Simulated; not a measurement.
# LuAu2, a composed functional: a self-consistent calculation at fixed positions

Program: an electronic-structure code (development build), plane waves with its own PAW datasets. The cell is a known structure type with other elements put in, then strained and with its atoms displaced. It was generated, and needn't be a real material.

## Input

Lengths are in Å, energies in eV and positions fractional. Keys for the starting density, mixing and convergence are left out.

```yaml
crystal:
  lattice:
    - [-2.409672, 2.307591, 2.92315]
    - [2.330677, -2.332099, 2.878737]
    - [2.442323, 2.36475, -2.943127]
  atoms:
    - { symbol: Lu, position: [0.005194, 0.017984, 0.006978] }
    - { symbol: Au, position: [0.720433, 0.204457, 0.443798] }
    - { symbol: Au, position: [0.241065, 0.743073, 0.512397] }
kpoints:
  mp_grid: { grid: [5, 5, 5], shift: [0.0, 0.5, 0.5] }
magnetization:
  spin_polarized: false
scf:
  occupations: { method: gaussian, width: 0.0155 }
  lower_state_search: "off"
hamiltonian:
  pseudopotentials: { kind: paw }
  xc: { exchange: { slater: 0.67, b88: 0.33 }, correlation: lyp }
basis:
  ecutwfc: 420
```

## Result

- Free energy: -40309.3771 eV per cell, -13436.4590 eV per atom (its zero depends on the PAW datasets)
- Energy extrapolated to zero smearing: -40309.3769 eV per cell
- Valence electrons: 63
- k-points at the start of the run: 63
- Spin: not polarised

Electrons near each atom are the smooth valence density's integral over a sphere (radii in Å: Lu 1.40, Au 1.40). The spheres may overlap, only waves up to 11 Å⁻¹ are summed, and the values aren't ionic charges.

| Atom | Electrons |
|---|---|
| Lu 1 | 23.17 |
| Au 2 | 17.99 |
| Au 3 | 17.97 |

Long-wave Fourier components of the smooth valence density, as its integral over the cell times exp(-iG·r), in electrons:

| h k l | d, Å | Re | Im |
|---|---|---|---|
| 1 0 -1 | 3.735 | 15.0 | 0.29 |
| 0 1 -1 | 3.653 | 21.5 | -1.24 |
| 0 1 0 | 3.637 | 22.1 | -1.59 |
| 1 0 0 | 3.624 | 17.1 | -0.82 |
| 0 0 1 | 3.361 | -6.54 | -4.26 |
| 1 -1 0 | 3.316 | -7.21 | 2.58 |
| 1 1 -1 | 2.900 | -5.55 | -5.07 |
| 1 -1 -1 | 2.386 | 31.8 | -1.35 |
| 1 -1 1 | 2.336 | 31.9 | 2.17 |
| 1 1 -2 | 2.223 | 30.0 | -0.65 |
| 2 0 -1 | 2.197 | 29.9 | 1.38 |
| 1 1 0 | 2.169 | 28.5 | 2.46 |
| 0 2 -1 | 2.169 | 29.1 | 0.58 |
| 1 0 -2 | 2.023 | 17.7 | -0.08 |

This state isn't known to be the ground state.
